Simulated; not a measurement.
# Mo3LuB2, PBE: a self-consistent calculation at fixed positions

Program: an electronic-structure code (development build), plane waves with its own PAW datasets. The cell is a known structure type with other elements put in, at an estimated volume. It was generated, and needn't be a real material.

## Input

Lengths are in Å, energies in eV and positions fractional. Keys for the starting density, mixing and convergence are left out.

```yaml
crystal:
  lattice:
    - [2.775898, 4.807991, 0.0]
    - [-2.775898, 4.807991, 0.0]
    - [0.0, 0.0, 3.062078]
  atoms:
    - { symbol: Mo, position: [0.5, 0.5, 0.5] }
    - { symbol: Mo, position: [0.5, 0.0, 0.5] }
    - { symbol: Mo, position: [0.0, 0.5, 0.5] }
    - { symbol: Lu, position: [0.0, 0.0, 0.0] }
    - { symbol: B, position: [0.3333, 0.3334, 0.0] }
    - { symbol: B, position: [0.6666, 0.6667, 0.0] }
kpoints:
  mp_grid: { grid: [4, 4, 6], shift: [0.0, 0.0, 0.0] }
magnetization:
  spin_polarized: false
scf:
  occupations: { method: fermi_dirac }
  lower_state_search: "off"
hamiltonian:
  pseudopotentials: { kind: paw }
  xc: pbe
basis:
  ecutwfc: 420
```

## Result

- Free energy: -29912.5516 eV per cell, -4985.4253 eV per atom (its zero depends on the PAW datasets)
- Energy extrapolated to zero smearing: -29912.4528 eV per cell
- Valence electrons: 73
- k-points at the start of the run: 28
- Spin: not polarised

Electrons near each atom are the smooth valence density's integral over a sphere (radii in Å: Mo 1.40, Lu 1.40, B 1.15). The spheres may overlap, only waves up to 11 Å⁻¹ are summed, and the values aren't ionic charges.

| Atom | Electrons |
|---|---|
| Mo 1 | 13.06 |
| Mo 2 | 13.06 |
| Mo 3 | 13.06 |
| Lu 4 | 23.01 |
| B 5 | 3.29 |
| B 6 | 3.29 |

Long-wave Fourier components of the smooth valence density, as its integral over the cell times exp(-iG·r), in electrons:

| h k l | d, Å | Re | Im |
|---|---|---|---|
| 0 1 0 | 4.808 | 7.95 | 0.00 |
| 1 0 0 | 4.808 | 7.95 | 0.00 |
| 1 1 0 | 4.808 | 7.96 | 0.00 |
| 0 0 1 | 3.062 | -3.45 | 0.00 |
| 1 -1 0 | 2.776 | 11.9 | 0.00 |
| 1 2 0 | 2.776 | 11.9 | 0.00 |
| 2 1 0 | 2.776 | 11.9 | 0.00 |
| 0 1 1 | 2.583 | 21.0 | 0.00 |
| 0 1 -1 | 2.583 | 21.0 | 0.00 |
| 1 0 1 | 2.583 | 21.0 | 0.00 |
| 1 0 -1 | 2.583 | 21.0 | 0.00 |
| 1 1 1 | 2.583 | 21.0 | 0.00 |
| 1 1 -1 | 2.583 | 21.0 | 0.00 |
| 0 2 0 | 2.404 | 31.3 | 0.00 |

This state isn't known to be the ground state.
